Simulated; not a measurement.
# Li8Te4, PBE: a self-consistent calculation at fixed positions

Program: an electronic-structure code (development build), plane waves with its own PAW datasets. The cell is strained, with displaced atoms. It was generated, and needn't be a real material.

## Input

Lengths are in Å, energies in eV and positions fractional. Keys for the starting density, mixing and convergence are left out.

```yaml
crystal:
  lattice:
    - [-3.270423, 3.031832, 6.387733]
    - [3.258756, -3.166426, 6.449196]
    - [3.327953, 3.162493, -0.036565]
  atoms:
    - { symbol: Li, position: [0.110075, 0.123945, 0.499968] }
    - { symbol: Li, position: [0.124497, 0.610444, 0.976429] }
    - { symbol: Li, position: [0.626007, 0.130196, 0.997403] }
    - { symbol: Li, position: [0.630302, 0.605418, 0.510816] }
    - { symbol: Li, position: [0.367229, 0.378946, 0.50945] }
    - { symbol: Li, position: [0.390928, 0.866607, 0.998304] }
    - { symbol: Li, position: [0.884461, 0.374315, 0.008304] }
    - { symbol: Li, position: [0.866868, 0.882888, 0.497701] }
    - { symbol: Te, position: [0.012484, 0.995066, 0.988873] }
    - { symbol: Te, position: [0.002692, 0.487761, 0.499131] }
    - { symbol: Te, position: [0.498019, 0.993149, 0.504718] }
    - { symbol: Te, position: [0.514763, 0.485545, 0.004206] }
kpoints:
  mp_grid: { grid: [3, 3, 4], shift: [0.5, 0.5, 0.5] }
magnetization:
  spin_polarized: false
scf:
  occupations: { method: fermi_dirac }
  lower_state_search: "off"
hamiltonian:
  pseudopotentials: { kind: paw }
  xc: pbe
basis:
  ecutwfc: 420
```

## Result

- Free energy: -29569.6426 eV per cell, -2464.1369 eV per atom (its zero depends on the PAW datasets)
- Energy extrapolated to zero smearing: -29569.6426 eV per cell
- Valence electrons: 88
- k-points at the start of the run: 18
- Spin: not polarised

Electrons near each atom are the smooth valence density's integral over a sphere (radii in Å: Li 1.40, Te 1.40). The spheres may overlap, only waves up to 11 Å⁻¹ are summed, and the values aren't ionic charges.

| Atom | Electrons |
|---|---|
| Li 1 | 2.73 |
| Li 2 | 2.64 |
| Li 3 | 2.68 |
| Li 4 | 2.69 |
| Li 5 | 2.68 |
| Li 6 | 2.69 |
| Li 7 | 2.74 |
| Li 8 | 2.64 |
| Te 9 | 14.25 |
| Te 10 | 14.29 |
| Te 11 | 14.25 |
| Te 12 | 14.28 |

Long-wave Fourier components of the smooth valence density, as the integral over the cell of the density times exp(-iG·r), in electrons:

| h k l | d, Å | Re | Im |
|---|---|---|---|
| 0 1 0 | 7.413 | -0.35 | -1.80 |
| 1 0 0 | 7.315 | 0.18 | 0.13 |
| 1 1 0 | 6.417 | 0.05 | -2.33 |
| 0 0 1 | 4.584 | -0.05 | 1.40 |
| 1 -1 0 | 4.495 | -0.24 | -1.22 |
| 1 0 -1 | 3.978 | -0.65 | -0.18 |
| 0 1 1 | 3.958 | -0.43 | 0.96 |
| 1 2 0 | 3.885 | 0.37 | -0.85 |
| 0 1 -1 | 3.843 | 0.21 | -1.37 |
| 2 1 0 | 3.842 | 0.03 | 0.02 |
| 1 0 1 | 3.798 | 0.11 | 0.99 |
| 1 1 -1 | 3.760 | 44.6 | 0.49 |
| 0 2 0 | 3.707 | 45.0 | 5.46 |
| 1 1 1 | 3.701 | 43.4 | 0.89 |

This state isn't known to be the ground state.
